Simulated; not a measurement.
# Sn4Ho4Ni4, PBE: a self-consistent calculation at fixed positions

Program: an electronic-structure code (development build), plane waves with its own PAW datasets. The cell is a known structure type with other elements put in, at an estimated volume. It was generated, and needn't be a real material.

## Input

Lengths are in Å, energies in eV and positions fractional. Keys for the starting density, mixing and convergence are left out.

```yaml
crystal:
  lattice:
    - [7.151434, 0.0, 0.0]
    - [0.0, 4.510435, 0.0]
    - [0.0, 0.0, 7.767464]
  atoms:
    - { symbol: Sn, position: [0.301, 0.25, 0.41] }
    - { symbol: Sn, position: [0.199, 0.75, 0.91] }
    - { symbol: Sn, position: [0.801, 0.25, 0.09] }
    - { symbol: Sn, position: [0.699, 0.75, 0.59] }
    - { symbol: Ho, position: [0.0, 0.25, 0.7] }
    - { symbol: Ho, position: [0.5, 0.75, 0.2] }
    - { symbol: Ho, position: [0.5, 0.25, 0.8] }
    - { symbol: Ho, position: [0.0, 0.75, 0.3] }
    - { symbol: Ni, position: [0.199, 0.25, 0.09] }
    - { symbol: Ni, position: [0.301, 0.75, 0.59] }
    - { symbol: Ni, position: [0.699, 0.25, 0.41] }
    - { symbol: Ni, position: [0.801, 0.75, 0.91] }
kpoints:
  mp_grid: { grid: [3, 4, 3], shift: [0.0, 0.0, 0.0] }
magnetization:
  spin_polarized: false
scf:
  occupations: { method: fermi_dirac }
  lower_state_search: "off"
hamiltonian:
  pseudopotentials: { kind: paw }
  xc: pbe
basis:
  ecutwfc: 420
```

## Result

- Free energy: -92730.8586 eV per cell, -7727.5715 eV per atom (its zero depends on the PAW datasets)
- Energy extrapolated to zero smearing: -92729.4334 eV per cell
- Valence electrons: 212
- k-points at the start of the run: 12
- Spin: not polarised

Electrons near each atom are the smooth valence density's integral over a sphere (radii in Å: Sn 1.40, Ho 1.40, Ni 1.38). The spheres may overlap, only waves up to 11 Å⁻¹ are summed, and the values aren't ionic charges.

| Atom | Electrons |
|---|---|
| Sn 1 | 12.46 |
| Sn 2 | 12.46 |
| Sn 3 | 12.46 |
| Sn 4 | 12.46 |
| Ho 5 | 18.97 |
| Ho 6 | 18.97 |
| Ho 7 | 18.97 |
| Ho 8 | 18.97 |
| Ni 9 | 17.55 |
| Ni 10 | 17.55 |
| Ni 11 | 17.55 |
| Ni 12 | 17.55 |

Long-wave Fourier components of the smooth valence density, as its integral over the cell times exp(-iG·r), in electrons:

| h k l | d, Å | Re | Im |
|---|---|---|---|
| 1 0 1 | 5.261 | 7.65 | 0.00 |
| 1 0 -1 | 5.261 | 7.65 | 0.00 |
| 0 1 1 | 3.901 | 6.28 | 0.00 |
| 0 1 -1 | 3.901 | -6.28 | 0.00 |
| 0 0 2 | 3.884 | -8.44 | 0.00 |
| 2 0 0 | 3.576 | -17.0 | 0.00 |
| 1 1 1 | 3.424 | -17.2 | 0.00 |
| 1 1 -1 | 3.424 | -17.2 | 0.00 |
| 1 -1 1 | 3.424 | 17.2 | 0.00 |
| 1 -1 -1 | 3.424 | 17.2 | 0.00 |
| 1 0 2 | 3.413 | -18.5 | 0.00 |
| 1 0 -2 | 3.413 | 18.5 | 0.00 |
| 2 0 1 | 3.248 | -6.90 | 0.00 |
| 2 0 -1 | 3.248 | 6.90 | 0.00 |

This state isn't known to be the ground state.
